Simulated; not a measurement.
# Pb5Cd6S2, a composed functional: a self-consistent calculation at fixed positions

Program: an electronic-structure code (development build), plane waves with its own PAW datasets. The cell is a known structure type with other elements put in, then strained and with its atoms displaced. It was generated, and needn't be a real material.

## Input

Lengths are in Å, energies in eV and positions fractional. Keys for the starting density, mixing and convergence are left out.

```yaml
crystal:
  lattice:
    - [0.012369, 4.053661, -0.013266]
    - [6.497982, -2.006846, -0.001537]
    - [1.862981, 0.048753, -13.329773]
  atoms:
    - { symbol: Pb, position: [0.052264, 0.03338, 0.991689] }
    - { symbol: Cd, position: [0.359992, 0.73683, 0.932065] }
    - { symbol: Cd, position: [0.671467, 0.272791, 0.065091] }
    - { symbol: Cd, position: [0.113272, 0.243592, 0.795626] }
    - { symbol: Cd, position: [0.869247, 0.751227, 0.20245] }
    - { symbol: Pb, position: [0.118696, 0.235758, 0.537294] }
    - { symbol: Pb, position: [0.845348, 0.719232, 0.461352] }
    - { symbol: Pb, position: [0.244919, 0.476123, 0.249467] }
    - { symbol: Pb, position: [0.81131, 0.543918, 0.76925] }
    - { symbol: S, position: [0.288616, 0.546878, 0.413391] }
    - { symbol: S, position: [0.693706, 0.443444, 0.591025] }
    - { symbol: Cd, position: [0.392224, 0.840682, 0.639921] }
    - { symbol: Cd, position: [0.585636, 0.164453, 0.354026] }
kpoints:
  mp_grid: { grid: [5, 3, 2], shift: [0.5, 0.0, 0.5] }
magnetization:
  spin_polarized: false
scf:
  occupations: { method: fermi_dirac }
  lower_state_search: "off"
hamiltonian:
  pseudopotentials: { kind: paw }
  xc: { exchange: { rpbe: 0.89, slater: 0.11 }, correlation: lda }
basis:
  ecutwfc: 420
```

## Result

- Free energy: -111462.7424 eV per cell, -8574.0571 eV per atom (its zero depends on the PAW datasets)
- Energy extrapolated to zero smearing: -111462.6625 eV per cell
- Valence electrons: 202
- k-points at the start of the run: 15
- Spin: not polarised

Electrons near each atom are the smooth valence density's integral over a sphere (radii in Å: Pb 1.40, Cd 1.40, S 1.32). The spheres may overlap, only waves up to 11 Å⁻¹ are summed, and the values aren't ionic charges.

| Atom | Electrons |
|---|---|
| Pb 1 | 12.18 |
| Cd 2 | 18.69 |
| Cd 3 | 18.73 |
| Cd 4 | 18.84 |
| Cd 5 | 18.81 |
| Pb 6 | 12.19 |
| Pb 7 | 12.37 |
| Pb 8 | 12.31 |
| Pb 9 | 12.15 |
| S 10 | 5.88 |
| S 11 | 5.69 |
| Cd 12 | 18.71 |
| Cd 13 | 18.72 |

Long-wave Fourier components of the smooth valence density, as its integral over the cell times exp(-iG·r), in electrons:

| h k l | d, Å | Re | Im |
|---|---|---|---|
| 0 0 1 | 13.327 | 1.85 | 0.56 |
| 0 0 2 | 6.664 | 0.01 | 3.87 |
| 0 1 0 | 6.440 | -6.42 | -1.65 |
| 0 1 1 | 6.145 | 2.30 | 1.10 |
| 0 1 -1 | 5.505 | 5.19 | -4.41 |
| 0 1 2 | 4.992 | 28.7 | -5.05 |
| 0 0 3 | 4.442 | 6.32 | 3.54 |
| 0 1 -2 | 4.338 | 9.02 | -0.42 |
| 0 1 3 | 3.922 | -16.6 | -0.79 |
| 1 0 0 | 3.872 | 2.37 | -1.30 |
| 1 -1 0 | 3.861 | -7.17 | -1.46 |
| 1 0 1 | 3.768 | 32.1 | 5.21 |
| 1 -1 -1 | 3.744 | 18.0 | 3.37 |
| 1 -1 1 | 3.674 | -20.3 | -1.34 |

This state isn't known to be the ground state.
